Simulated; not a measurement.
# Pb3VSe4, PBE +U: a self-consistent calculation at fixed positions

Program: an electronic-structure code (development build), plane waves with its own PAW datasets. The cell is a known structure type with other elements put in, at an estimated volume. It was generated, and needn't be a real material.

## Input

Lengths are in Å, energies in eV and positions fractional. Keys for the starting density, mixing and convergence are left out.

```yaml
crystal:
  lattice:
    - [6.224183, 0.0, 0.0]
    - [0.0, 6.224183, 0.0]
    - [0.0, 0.0, 6.224183]
  atoms:
    - { symbol: Pb, position: [0.0, 0.5, 0.5], spin: 0.0 }
    - { symbol: Pb, position: [0.5, 0.0, 0.5], spin: 0.0 }
    - { symbol: Pb, position: [0.5, 0.5, 0.0], spin: 0.0 }
    - { symbol: V, position: [0.5, 0.5, 0.5], spin: 2.0 }
    - { symbol: Se, position: [0.2554, 0.2554, 0.2554], spin: 0.0 }
    - { symbol: Se, position: [0.2554, 0.7446, 0.7446], spin: 0.0 }
    - { symbol: Se, position: [0.7446, 0.7446, 0.2554], spin: 0.0 }
    - { symbol: Se, position: [0.7446, 0.2554, 0.7446], spin: 0.0 }
kpoints:
  mp_grid: { grid: [3, 3, 3], shift: [0.5, 0.5, 0.5] }
magnetization:
  spin_polarized: true
scf:
  occupations: { method: fermi_dirac, width: 0.0263 }
hamiltonian:
  pseudopotentials: { kind: paw }
  xc: pbe
  hubbard:
    projectors: all-electron-ortho-atomic
    sites: [{ species: V, l: d, u_eff: 6.33 }]
    double_counting: amf
basis:
  ecutwfc: 420
```

## Result

- Free energy: -60509.8306 eV per cell, -7563.7288 eV per atom (its zero depends on the PAW datasets)
- Energy extrapolated to zero smearing: -60509.8271 eV per cell
- Valence electrons: 119
- k-points at the start of the run: 14 (the crystal's symmetry wasn't imposed)
- Spin: collinear
- Total spin moment of the cell: about -0.1 μB

Electrons near each atom are the smooth valence density's integral over a sphere (radii in Å: Pb 1.40, V 1.40, Se 1.40). The spheres may overlap, only waves up to 11 Å⁻¹ are summed, and the values aren't ionic charges. The spin moments are the program's own, from other spheres that don't overlap.

| Atom | Electrons | Spin moment, μB |
|---|---|---|
| Pb 1 | 12.12 | 0.00 |
| Pb 2 | 12.12 | 0.00 |
| Pb 3 | 12.12 | 0.00 |
| V 4 | 12.14 | -0.10 |
| Se 5 | 15.15 | -0.01 |
| Se 6 | 15.15 | -0.03 |
| Se 7 | 15.15 | -0.03 |
| Se 8 | 15.15 | -0.03 |

Eigenvalues of the Hubbard occupation matrices (spin up; spin down):

- V 4 3d: 0.03 0.03 0.06 0.91 0.91; 0.05 0.05 0.06 0.93 0.93

Long-wave Fourier components of the smooth valence density, as its integral over the cell times exp(-iG·r), in electrons:

| h k l | d, Å | Re | Im |
|---|---|---|---|
| 0 0 1 | 6.224 | -25.2 | -0.04 |
| 0 1 0 | 6.224 | -25.2 | -0.04 |
| 1 0 0 | 6.224 | -25.2 | -0.04 |
| 0 1 1 | 4.401 | 0.45 | 0.05 |
| 0 1 -1 | 4.401 | 0.40 | 0.00 |
| 1 0 1 | 4.401 | 0.45 | 0.05 |
| 1 0 -1 | 4.401 | 0.40 | 0.00 |
| 1 1 0 | 4.401 | 0.45 | 0.05 |
| 1 -1 0 | 4.401 | 0.40 | 0.00 |
| 1 1 1 | 3.594 | 16.8 | 48.4 |
| 1 1 -1 | 3.594 | 16.9 | -48.4 |
| 1 -1 1 | 3.594 | 16.9 | -48.4 |
| 1 -1 -1 | 3.594 | 16.9 | 48.4 |
| 0 0 2 | 3.112 | -12.5 | 0.06 |

This state isn't known to be the ground state.
